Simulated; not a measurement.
# InNZr3, a composed functional: a self-consistent calculation at fixed positions

Program: an electronic-structure code (development build), plane waves with its own PAW datasets. The cell is a known structure type with other elements put in, then strained and with its atoms displaced. It was generated, and needn't be a real material.

## Input

Lengths are in Å, energies in eV and positions fractional. Keys for the starting density, mixing and convergence are left out.

```yaml
crystal:
  lattice:
    - [4.331741, -0.01168, 0.049551]
    - [-0.01168, 4.509279, 0.066715]
    - [0.049551, 0.066715, 4.310792]
  atoms:
    - { symbol: In, position: [0.97585, 0.009069, 0.007028] }
    - { symbol: "N", position: [0.524135, 0.52567, 0.516419] }
    - { symbol: Zr, position: [0.492596, 0.479814, 0.982767] }
    - { symbol: Zr, position: [0.98127, 0.477104, 0.499451] }
    - { symbol: Zr, position: [0.499967, 0.004698, 0.503227] }
kpoints:
  mp_grid: { grid: [4, 4, 4], shift: [0.0, 0.5, 0.5] }
magnetization:
  spin_polarized: false
scf:
  occupations: { method: fermi_dirac }
  lower_state_search: "off"
hamiltonian:
  pseudopotentials: { kind: paw }
  xc: { exchange: r2scan, correlation: pbesol }
basis:
  ecutwfc: 500
```

## Result

- Free energy: -18616.4785 eV per cell, -3723.2957 eV per atom (its zero depends on the PAW datasets)
- Energy extrapolated to zero smearing: -18616.4378 eV per cell
- Valence electrons: 54
- k-points at the start of the run: 32
- Spin: not polarised

Electrons near each atom are the smooth valence density's integral over a sphere (radii in Å: In 1.40, N 1.02, Zr 1.40). The spheres may overlap, only waves up to 11 Å⁻¹ are summed, and the values aren't ionic charges.

| Atom | Electrons |
|---|---|
| In 1 | 11.78 |
| N 2 | 5.26 |
| Zr 3 | 10.43 |
| Zr 4 | 10.45 |
| Zr 5 | 10.29 |

Long-wave Fourier components of the smooth valence density, as its integral over the cell times exp(-iG·r), in electrons:

| h k l | d, Å | Re | Im |
|---|---|---|---|
| 0 1 0 | 4.508 | -2.56 | -2.52 |
| 1 0 0 | 4.331 | -2.78 | 2.71 |
| 0 0 1 | 4.309 | -2.69 | 1.03 |
| 0 1 1 | 3.163 | 5.18 | -2.00 |
| 1 -1 0 | 3.132 | 5.02 | 1.14 |
| 1 1 0 | 3.114 | 5.12 | -0.74 |
| 1 0 1 | 3.090 | 5.11 | -1.91 |
| 0 1 -1 | 3.068 | 5.12 | 0.50 |
| 1 0 -1 | 3.020 | 5.01 | 1.12 |
| 1 1 1 | 2.570 | 17.8 | 3.96 |
| 1 -1 -1 | 2.539 | 17.4 | 0.46 |
| 1 -1 1 | 2.528 | 17.5 | 1.40 |
| 1 1 -1 | 2.480 | 16.8 | 2.90 |
| 0 2 0 | 2.254 | 19.6 | 0.45 |

This state isn't known to be the ground state.
